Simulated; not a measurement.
# Al2Ga4, r2SCAN with spin-orbit coupling: a self-consistent calculation at fixed positions

Program: an electronic-structure code (development build), plane waves with its own PAW datasets. The cell is a known structure type with other elements put in, at an estimated volume. It was generated, and needn't be a real material.

## Input

Lengths are in Å, energies in eV and positions fractional. Keys for the starting density, mixing and convergence are left out.

```yaml
crystal:
  lattice:
    - [1.798956, 3.115878, 0.0]
    - [-1.798956, 3.115878, 0.0]
    - [0.0, 0.0, 9.27765]
  atoms:
    - { symbol: Al, position: [0.3333, 0.3334, 0.25] }
    - { symbol: Al, position: [0.6666, 0.6667, 0.75] }
    - { symbol: Ga, position: [0.3333, 0.3334, 0.548] }
    - { symbol: Ga, position: [0.6666, 0.6667, 0.048] }
    - { symbol: Ga, position: [0.3333, 0.3334, 0.952] }
    - { symbol: Ga, position: [0.6667, 0.6667, 0.452] }
kpoints:
  mp_grid: { grid: [6, 6, 2], shift: [0.0, 0.0, 0.5] }
magnetization:
  noncollinear: true
  spin_orbit: true
scf:
  occupations: { method: fermi_dirac }
hamiltonian:
  pseudopotentials: { kind: paw_fr }
  xc: r2scan
basis:
  ecutwfc: 500
```

## Result

- Free energy: -16228.6237 eV per cell, -2704.7706 eV per atom (its zero depends on the PAW datasets)
- Energy extrapolated to zero smearing: -16228.5898 eV per cell
- Valence electrons: 58
- k-points at the start of the run: 36
- Spin: spinor wavefunctions, with every site's spin moment under 0.01 μB

Electrons near each atom are the smooth valence density's integral over a sphere (radii in Å: Al 1.40, Ga 1.40). The spheres may overlap, only waves up to 11 Å⁻¹ are summed, and the values aren't ionic charges.

| Atom | Electrons |
|---|---|
| Al 1 | 1.82 |
| Al 2 | 1.82 |
| Ga 3 | 12.57 |
| Ga 4 | 12.57 |
| Ga 5 | 12.57 |
| Ga 6 | 12.57 |

Long-wave Fourier components of the smooth valence density, as its integral over the cell times exp(-iG·r), in electrons:

| h k l | d, Å | Re | Im |
|---|---|---|---|
| 0 0 2 | 4.639 | 33.2 | 0.00 |
| 0 1 0 | 3.116 | -19.1 | 0.01 |
| 1 0 0 | 3.116 | -19.1 | 0.00 |
| 1 1 0 | 3.116 | -19.1 | 0.00 |
| 0 1 1 | 2.954 | 8.57 | 0.00 |
| 0 1 -1 | 2.954 | -8.57 | 0.00 |
| 1 0 1 | 2.954 | 8.57 | 0.00 |
| 1 0 -1 | 2.954 | -8.58 | 0.00 |
| 1 1 1 | 2.954 | -8.57 | 0.00 |
| 1 1 -1 | 2.954 | 8.58 | 0.00 |
| 0 1 2 | 2.587 | -13.5 | 0.00 |
| 0 1 -2 | 2.587 | -13.5 | 0.00 |
| 1 0 2 | 2.587 | -13.5 | 0.00 |
| 1 0 -2 | 2.587 | -13.5 | 0.00 |

This state isn't known to be the ground state.
